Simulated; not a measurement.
# K3F9Co3, r2SCAN: a self-consistent calculation at fixed positions

Program: an electronic-structure code (development build), plane waves with its own PAW datasets. The cell is a slab in vacuum. It was generated, and needn't be a real material.

## Input

Lengths are in Å, energies in eV and positions fractional. Keys for the starting density, mixing and convergence are left out.

```yaml
crystal:
  lattice:
    - [4.202433, 0.0, 0.0]
    - [-0.026723, 5.914792, 0.0]
    - [0.0, 0.0, 21.264304]
  atoms:
    - { symbol: K, position: [0.022165, 0.565936, 0.093616] }
    - { symbol: K, position: [0.915446, 0.128722, 0.218551] }
    - { symbol: K, position: [0.966999, 0.608348, 0.33084] }
    - { symbol: F, position: [0.491054, 0.395694, 0.034949] }
    - { symbol: F, position: [0.483983, 0.832298, 0.153496] }
    - { symbol: F, position: [0.454564, 0.363318, 0.279643] }
    - { symbol: F, position: [0.969476, 0.081362, 0.092314] }
    - { symbol: F, position: [0.995515, 0.590217, 0.217923] }
    - { symbol: F, position: [0.914467, 0.10774, 0.338514] }
    - { symbol: F, position: [0.508419, 0.885704, 0.033369] }
    - { symbol: F, position: [0.453368, 0.356443, 0.153114] }
    - { symbol: F, position: [0.508262, 0.835266, 0.279628] }
    - { symbol: Co, position: [0.424139, 0.12858, 0.096437] }
    - { symbol: Co, position: [0.406723, 0.580355, 0.216026] }
    - { symbol: Co, position: [0.417596, 0.079496, 0.329628] }
kpoints:
  mp_grid: { grid: [4, 3, 1], shift: [0.5, 0.0, 0.0] }
magnetization:
  spin_polarized: false
scf:
  occupations: { method: gaussian, width: 0.0889 }
  lower_state_search: "off"
hamiltonian:
  pseudopotentials: { kind: paw }
  xc: r2scan
basis:
  ecutwfc: 500
```

## Result

- Free energy: -27311.5003 eV per cell, -1820.7667 eV per atom (its zero depends on the PAW datasets)
- Energy extrapolated to zero smearing: -27311.4708 eV per cell
- Valence electrons: 141
- k-points at the start of the run: 6
- Spin: not polarised

Electrons near each atom are the smooth valence density's integral over a sphere (radii in Å: K 1.40, F 0.96, Co 1.39). The spheres may overlap, only waves up to 11 Å⁻¹ are summed, and the values aren't ionic charges.

| Atom | Electrons |
|---|---|
| K 1 | 7.88 |
| K 2 | 7.86 |
| K 3 | 7.87 |
| F 4 | 6.63 |
| F 5 | 6.71 |
| F 6 | 6.77 |
| F 7 | 6.68 |
| F 8 | 6.82 |
| F 9 | 6.71 |
| F 10 | 6.61 |
| F 11 | 6.82 |
| F 12 | 6.77 |
| Co 13 | 16.72 |
| Co 14 | 17.44 |
| Co 15 | 16.64 |

Long-wave Fourier components of the smooth valence density, as its integral over the cell times exp(-iG·r), in electrons:

| h k l | d, Å | Re | Im |
|---|---|---|---|
| 0 0 1 | 21.264 | 36.9 | -107 |
| 0 0 2 | 10.632 | -38.6 | -28.6 |
| 0 0 3 | 7.088 | 11.3 | -3.98 |
| 0 1 0 | 5.915 | 6.79 | -11.0 |
| 0 1 1 | 5.699 | -7.78 | -5.44 |
| 0 1 -1 | 5.699 | 3.49 | -2.49 |
| 0 0 4 | 5.316 | -6.37 | -34.3 |
| 0 1 2 | 5.169 | 8.85 | 2.42 |
| 0 1 -2 | 5.169 | 11.9 | -14.9 |
| 0 1 3 | 4.541 | 3.27 | -27.7 |
| 0 1 -3 | 4.541 | 34.0 | 12.5 |
| 0 0 5 | 4.253 | -20.5 | -1.44 |
| 1 0 0 | 4.202 | -37.8 | -17.0 |
| 1 0 1 | 4.123 | -30.4 | 19.6 |

This state isn't known to be the ground state.
